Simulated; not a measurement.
# Cu4Sr2O6, r2SCAN: a self-consistent calculation at fixed positions

Program: an electronic-structure code (development build), plane waves with its own PAW datasets. The cell matches entry 1532418 of the Crystallography Open Database, at 1.006 times its volume per atom.

## Input

Lengths are in Å, energies in eV and positions fractional. Keys for the starting density, mixing and convergence are left out.

```yaml
crystal:
  lattice:
    - [10.641552, 0.0, 0.0]
    - [0.0, 3.890467, 0.0]
    - [0.0, 0.0, 3.285221]
  atoms:
    - { symbol: Cu, position: [0.072, 0.75, 0.72] }
    - { symbol: Cu, position: [0.428, 0.75, 0.72] }
    - { symbol: Cu, position: [0.572, 0.25, 0.28] }
    - { symbol: Cu, position: [0.928, 0.25, 0.28] }
    - { symbol: Sr, position: [0.25, 0.25, 0.245] }
    - { symbol: Sr, position: [0.75, 0.75, 0.755] }
    - { symbol: O, position: [0.064, 0.25, 0.753] }
    - { symbol: O, position: [0.436, 0.25, 0.753] }
    - { symbol: O, position: [0.564, 0.75, 0.247] }
    - { symbol: O, position: [0.936, 0.75, 0.247] }
    - { symbol: O, position: [0.25, 0.75, 0.387] }
    - { symbol: O, position: [0.75, 0.25, 0.613] }
kpoints:
  mp_grid: { grid: [2, 5, 6], shift: [0.0, 0.0, 0.0] }
magnetization:
  spin_polarized: false
scf:
  occupations: { method: fermi_dirac, width: 0.0287 }
  lower_state_search: "off"
hamiltonian:
  pseudopotentials: { kind: paw }
  xc: r2scan
basis:
  ecutwfc: 500
```

## Result

- Free energy: -37042.6035 eV per cell, -3086.8836 eV per atom (its zero depends on the PAW datasets)
- Energy extrapolated to zero smearing: -37042.5894 eV per cell
- Valence electrons: 132
- k-points at the start of the run: 24
- Spin: not polarised

Electrons near each atom are the smooth valence density's integral over a sphere (radii in Å: Cu 1.40, Sr 1.40, O 0.95). The spheres may overlap, only waves up to 11 Å⁻¹ are summed, and the values aren't ionic charges.

| Atom | Electrons |
|---|---|
| Cu 1 | 18.76 |
| Cu 2 | 18.76 |
| Cu 3 | 18.76 |
| Cu 4 | 18.76 |
| Sr 5 | 8.73 |
| Sr 6 | 8.73 |
| O 7 | 5.70 |
| O 8 | 5.70 |
| O 9 | 5.70 |
| O 10 | 5.70 |
| O 11 | 5.79 |
| O 12 | 5.79 |

Long-wave Fourier components of the smooth valence density, as its integral over the cell times exp(-iG·r), in electrons:

| h k l | d, Å | Re | Im |
|---|---|---|---|
| 2 0 0 | 5.321 | 31.6 | 0.00 |
| 1 1 0 | 3.654 | 18.0 | 0.00 |
| 1 -1 0 | 3.654 | -18.0 | 0.00 |
| 0 0 1 | 3.285 | -17.8 | 0.00 |
| 1 0 1 | 3.139 | 16.5 | 0.00 |
| 1 0 -1 | 3.139 | -16.5 | 0.00 |
| 2 0 1 | 2.795 | -0.03 | 0.00 |
| 2 0 -1 | 2.795 | -0.03 | 0.00 |
| 4 0 0 | 2.660 | 2.82 | 0.00 |
| 3 1 0 | 2.621 | 37.5 | 0.00 |
| 3 -1 0 | 2.621 | -37.5 | 0.00 |
| 0 1 1 | 2.510 | -38.7 | 0.00 |
| 0 1 -1 | 2.510 | 38.7 | 0.00 |
| 1 1 1 | 2.443 | -10.5 | 0.00 |

This state isn't known to be the ground state.
